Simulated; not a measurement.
# Pt2U2Ge2, a composed functional: a self-consistent calculation at fixed positions

Program: an electronic-structure code (development build), plane waves with its own PAW datasets. The cell matches entry 1525907 of the Crystallography Open Database, at 1.017 times its volume per atom.

## Input

Lengths are in Å, energies in eV and positions fractional. Keys for the starting density, mixing and convergence are left out.

```yaml
crystal:
  lattice:
    - [-2.17217064, 3.60519989, 3.77112959]
    - [2.17217064, -3.60519989, 3.77112959]
    - [2.17217064, 3.60519989, -3.77112959]
  atoms:
    - { symbol: Pt, position: [0.0357, 0.314, 0.7217] }
    - { symbol: Pt, position: [0.5923, 0.314, 0.2783] }
    - { symbol: U, position: [0.186, 0.686, 0.5] }
    - { symbol: U, position: [0.625, 0.625, 0.0] }
    - { symbol: Ge, position: [0.19, 0.984, 0.206] }
    - { symbol: Ge, position: [0.778, 0.984, 0.794] }
kpoints:
  mp_grid: { grid: [4, 5, 5], shift: [0.5, 0.0, 0.5] }
magnetization:
  spin_polarized: false
scf:
  occupations: { method: fermi_dirac, width: 0.0267 }
  lower_state_search: standard
hamiltonian:
  pseudopotentials: { kind: paw }
  xc: { exchange: r2scan, correlation: pbesol }
basis:
  ecutwfc: 500
```

## Result

- Free energy: -61950.4475 eV per cell, -10325.0746 eV per atom (its zero depends on the PAW datasets)
- Energy extrapolated to zero smearing: -61950.4339 eV per cell
- Valence electrons: 92
- k-points at the start of the run: 50
- Spin: not polarised

Electrons near each atom are the smooth valence density's integral over a sphere (radii in Å: Pt 1.40, U 1.40, Ge 1.40). The spheres may overlap, only waves up to 11 Å⁻¹ are summed, and the values aren't ionic charges.

| Atom | Electrons |
|---|---|
| Pt 1 | 17.25 |
| Pt 2 | 17.25 |
| U 3 | 10.86 |
| U 4 | 10.87 |
| Ge 5 | 13.34 |
| Ge 6 | 13.34 |

Long-wave Fourier components of the smooth valence density, as the integral over the cell of the density times exp(-iG·r), in electrons:

| h k l | d, Å | Re | Im |
|---|---|---|---|
| 0 1 -1 | 5.212 | 5.55 | 3.45 |
| 1 0 0 | 5.212 | 5.55 | 3.45 |
| 1 1 -1 | 3.771 | -1.90 | 10.2 |
| 1 0 -1 | 3.764 | 3.31 | -9.59 |
| 0 1 0 | 3.764 | 3.31 | -9.59 |
| 1 -1 0 | 3.721 | 1.34 | 0.00 |
| 0 0 1 | 3.721 | 1.34 | 0.00 |
| 1 -1 1 | 3.605 | -27.7 | 0.00 |
| 0 2 -1 | 2.649 | 10.1 | -2.67 |
| 1 1 -2 | 2.649 | 10.1 | -2.67 |
| 2 0 -1 | 2.649 | 10.1 | -2.67 |
| 1 1 0 | 2.649 | 10.1 | -2.67 |
| 0 2 -2 | 2.606 | -5.44 | -22.8 |
| 2 0 0 | 2.606 | -5.44 | -22.8 |

This state isn't known to be the ground state.
